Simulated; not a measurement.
# Pt4Er2, PBE: a self-consistent calculation at fixed positions

Program: an electronic-structure code (development build), plane waves with its own PAW datasets. The cell is disordered. It was generated, and needn't be a real material.

## Input

Lengths are in Å, energies in eV and positions fractional. Keys for the starting density, mixing and convergence are left out.

```yaml
crystal:
  lattice:
    - [4.258318, -0.998018, 0.18314]
    - [3.051641, 5.161407, 0.218043]
    - [-0.532984, -0.117321, 4.907652]
  atoms:
    - { symbol: Pt, position: [0.102075, 0.952725, 0.412372] }
    - { symbol: Pt, position: [0.550897, 0.225601, 0.503548] }
    - { symbol: Pt, position: [0.538057, 0.176186, 0.996076] }
    - { symbol: Pt, position: [0.331307, 0.658862, 0.055752] }
    - { symbol: Er, position: [0.956206, 0.407549, 0.223175] }
    - { symbol: Er, position: [0.707093, 0.760664, 0.687205] }
kpoints:
  mp_grid: { grid: [4, 3, 4], shift: [0.5, 0.5, 0.5] }
magnetization:
  spin_polarized: false
scf:
  occupations: { method: fermi_dirac }
  lower_state_search: "off"
hamiltonian:
  pseudopotentials: { kind: paw }
  xc: pbe
basis:
  ecutwfc: 420
```

## Result

- Free energy: -74265.7793 eV per cell, -12377.6299 eV per atom (its zero depends on the PAW datasets)
- Energy extrapolated to zero smearing: -74265.1883 eV per cell
- Valence electrons: 116
- k-points at the start of the run: 24
- Spin: not polarised

Electrons near each atom are the smooth valence density's integral over a sphere (radii in Å: Pt 1.40, Er 1.40). The spheres may overlap, only waves up to 11 Å⁻¹ are summed, and the values aren't ionic charges.

| Atom | Electrons |
|---|---|
| Pt 1 | 17.11 |
| Pt 2 | 17.25 |
| Pt 3 | 17.16 |
| Pt 4 | 17.09 |
| Er 5 | 20.30 |
| Er 6 | 20.18 |

Long-wave Fourier components of the smooth valence density, as its integral over the cell times exp(-iG·r), in electrons:

| h k l | d, Å | Re | Im |
|---|---|---|---|
| 0 1 0 | 5.722 | 1.09 | -3.08 |
| 0 0 1 | 4.928 | -2.65 | -13.3 |
| 1 0 0 | 4.171 | -10.1 | 8.65 |
| 1 1 0 | 3.984 | -2.37 | 6.37 |
| 0 1 -1 | 3.777 | 1.76 | -10.5 |
| 0 1 1 | 3.693 | -33.6 | 11.0 |
| 1 0 -1 | 3.263 | 7.22 | 12.3 |
| 1 1 -1 | 3.197 | 11.8 | 16.6 |
| 1 0 1 | 3.110 | -25.4 | -30.3 |
| 1 1 1 | 3.008 | -9.20 | -9.94 |
| 1 -1 0 | 2.974 | -10.6 | -7.75 |
| 0 2 0 | 2.861 | -20.2 | -0.16 |
| 1 2 0 | 2.778 | 25.4 | 13.8 |
| 1 -1 -1 | 2.572 | -16.4 | -7.83 |

This state isn't known to be the ground state.
